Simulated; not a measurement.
# Cl4N4Zr4, PBE: a self-consistent calculation at fixed positions

Program: an electronic-structure code (development build), plane waves with its own PAW datasets. The cell is strained, with displaced atoms. It was generated, and needn't be a real material.

## Input

Lengths are in Å, energies in eV and positions fractional. Keys for the starting density, mixing and convergence are left out.

```yaml
crystal:
  lattice:
    - [5.339382, 3.245597, 0.04668]
    - [-1.71761, 3.137892, 0.024012]
    - [1.808803, 1.16958, 9.077761]
  atoms:
    - { symbol: Cl, position: [0.087941, 0.479564, 0.162512] }
    - { symbol: Cl, position: [0.621019, 0.013633, 0.150132] }
    - { symbol: Cl, position: [0.379602, 0.974588, 0.838013] }
    - { symbol: Cl, position: [0.880775, 0.496082, 0.82411] }
    - { symbol: "N", position: [0.291088, 0.515712, 0.60872] }
    - { symbol: "N", position: [0.799934, 0.981982, 0.600232] }
    - { symbol: "N", position: [0.204058, 0.014974, 0.392587] }
    - { symbol: "N", position: [0.736732, 0.493132, 0.382468] }
    - { symbol: Zr, position: [0.380375, 0.486334, 0.376681] }
    - { symbol: Zr, position: [0.884551, 0.023204, 0.359137] }
    - { symbol: Zr, position: [0.099335, 0.014968, 0.649226] }
    - { symbol: Zr, position: [0.610892, 0.519745, 0.648622] }
kpoints:
  mp_grid: { grid: [3, 5, 2], shift: [0.5, 0.5, 0.0] }
magnetization:
  spin_polarized: false
scf:
  occupations: { method: fermi_dirac, width: 0.0534 }
  lower_state_search: "off"
hamiltonian:
  pseudopotentials: { kind: paw }
  xc: pbe
basis:
  ecutwfc: 420
```

## Result

- Free energy: -22608.8333 eV per cell, -1884.0694 eV per atom (its zero depends on the PAW datasets)
- Energy extrapolated to zero smearing: -22608.8333 eV per cell
- Valence electrons: 96
- k-points at the start of the run: 16
- Spin: not polarised

Electrons near each atom are the smooth valence density's integral over a sphere (radii in Å: Cl 1.28, N 1.02, Zr 1.40). The spheres may overlap, only waves up to 11 Å⁻¹ are summed, and the values aren't ionic charges.

| Atom | Electrons |
|---|---|
| Cl 1 | 6.27 |
| Cl 2 | 6.21 |
| Cl 3 | 6.27 |
| Cl 4 | 6.33 |
| N 5 | 5.09 |
| N 6 | 5.11 |
| N 7 | 5.06 |
| N 8 | 5.11 |
| Zr 9 | 10.33 |
| Zr 10 | 10.69 |
| Zr 11 | 10.39 |
| Zr 12 | 10.29 |

Long-wave Fourier components of the smooth valence density, as the integral over the cell of the density times exp(-iG·r), in electrons:

| h k l | d, Å | Re | Im |
|---|---|---|---|
| 0 0 1 | 9.061 | -28.9 | 1.50 |
| 1 0 0 | 6.064 | 2.58 | 1.43 |
| 1 0 1 | 5.704 | 0.02 | -0.70 |
| 1 0 -1 | 4.564 | -1.92 | 1.88 |
| 0 0 2 | 4.530 | -12.1 | -0.18 |
| 1 0 2 | 4.130 | -0.84 | -2.00 |
| 0 1 0 | 3.573 | -0.05 | -1.49 |
| 0 1 1 | 3.339 | -2.50 | 0.02 |
| 0 1 -1 | 3.309 | 4.13 | 0.92 |
| 1 0 -2 | 3.276 | -3.09 | -1.25 |
| 1 1 0 | 3.135 | 10.5 | -2.05 |
| 2 0 1 | 3.106 | 10.8 | -1.65 |
| 1 1 1 | 3.094 | -7.45 | 0.65 |
| 2 0 0 | 3.032 | -6.29 | 2.08 |

This state isn't known to be the ground state.
